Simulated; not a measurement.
# NaBr6YCs2, PBE: a self-consistent calculation at fixed positions

Program: an electronic-structure code (development build), plane waves with its own PAW datasets. The cell matches entry 4344488 of the Crystallography Open Database, at 1.005 times its volume per atom.

## Input

Lengths are in Å, energies in eV and positions fractional. Keys for the starting density, mixing and convergence are left out.

```yaml
crystal:
  lattice:
    - [0.0, 5.662372, 5.662372]
    - [5.662372, 0.0, 5.662372]
    - [5.662372, 5.662372, 0.0]
  atoms:
    - { symbol: Na, position: [0.5, 0.5, 0.5] }
    - { symbol: Br, position: [0.7554, 0.2446, 0.2446] }
    - { symbol: Br, position: [0.2446, 0.7554, 0.2446] }
    - { symbol: Br, position: [0.2446, 0.7554, 0.7554] }
    - { symbol: Br, position: [0.7554, 0.2446, 0.7554] }
    - { symbol: Br, position: [0.2446, 0.2446, 0.7554] }
    - { symbol: Br, position: [0.7554, 0.7554, 0.2446] }
    - { symbol: "Y", position: [0.0, 0.0, 0.0] }
    - { symbol: Cs, position: [0.25, 0.25, 0.25] }
    - { symbol: Cs, position: [0.75, 0.75, 0.75] }
kpoints:
  mp_grid: { grid: [3, 3, 3], shift: [0.0, 0.0, 0.0] }
magnetization:
  spin_polarized: false
scf:
  occupations: { method: fermi_dirac }
  lower_state_search: "off"
hamiltonian:
  pseudopotentials: { kind: paw }
  xc: pbe
basis:
  ecutwfc: 420
```

## Result

- Free energy: -33394.2801 eV per cell, -3339.4280 eV per atom (its zero depends on the PAW datasets)
- Energy extrapolated to zero smearing: -33394.2801 eV per cell
- Valence electrons: 80
- k-points at the start of the run: 4
- Spin: not polarised

Electrons near each atom are the smooth valence density's integral over a sphere (radii in Å: Na 1.40, Br 1.40, Y 1.40, Cs 1.40). The spheres may overlap, only waves up to 11 Å⁻¹ are summed, and the values aren't ionic charges.

| Atom | Electrons |
|---|---|
| Na 1 | 8.26 |
| Br 2 | 6.12 |
| Br 3 | 6.12 |
| Br 4 | 6.12 |
| Br 5 | 6.12 |
| Br 6 | 6.12 |
| Br 7 | 6.12 |
| Y 8 | 8.82 |
| Cs 9 | 6.67 |
| Cs 10 | 6.67 |

Long-wave Fourier components of the smooth valence density, as its integral over the cell times exp(-iG·r), in electrons:

| h k l | d, Å | Re | Im |
|---|---|---|---|
| 1 1 1 | 6.538 | 1.97 | 0.00 |
| 0 0 1 | 6.538 | 1.97 | 0.00 |
| 0 1 0 | 6.538 | 1.97 | 0.00 |
| 1 0 0 | 6.538 | 1.97 | 0.00 |
| 0 1 1 | 5.662 | 14.9 | 0.00 |
| 1 0 1 | 5.662 | 14.9 | 0.00 |
| 1 1 0 | 5.662 | 14.9 | 0.00 |
| 1 1 2 | 4.004 | 14.7 | 0.00 |
| 1 -1 0 | 4.004 | 14.7 | 0.00 |
| 1 2 1 | 4.004 | 14.7 | 0.00 |
| 2 1 1 | 4.004 | 14.7 | 0.00 |
| 0 1 -1 | 4.004 | 14.7 | 0.00 |
| 1 0 -1 | 4.004 | 14.7 | 0.00 |
| 0 2 1 | 3.414 | -1.28 | 0.00 |

This state isn't known to be the ground state.
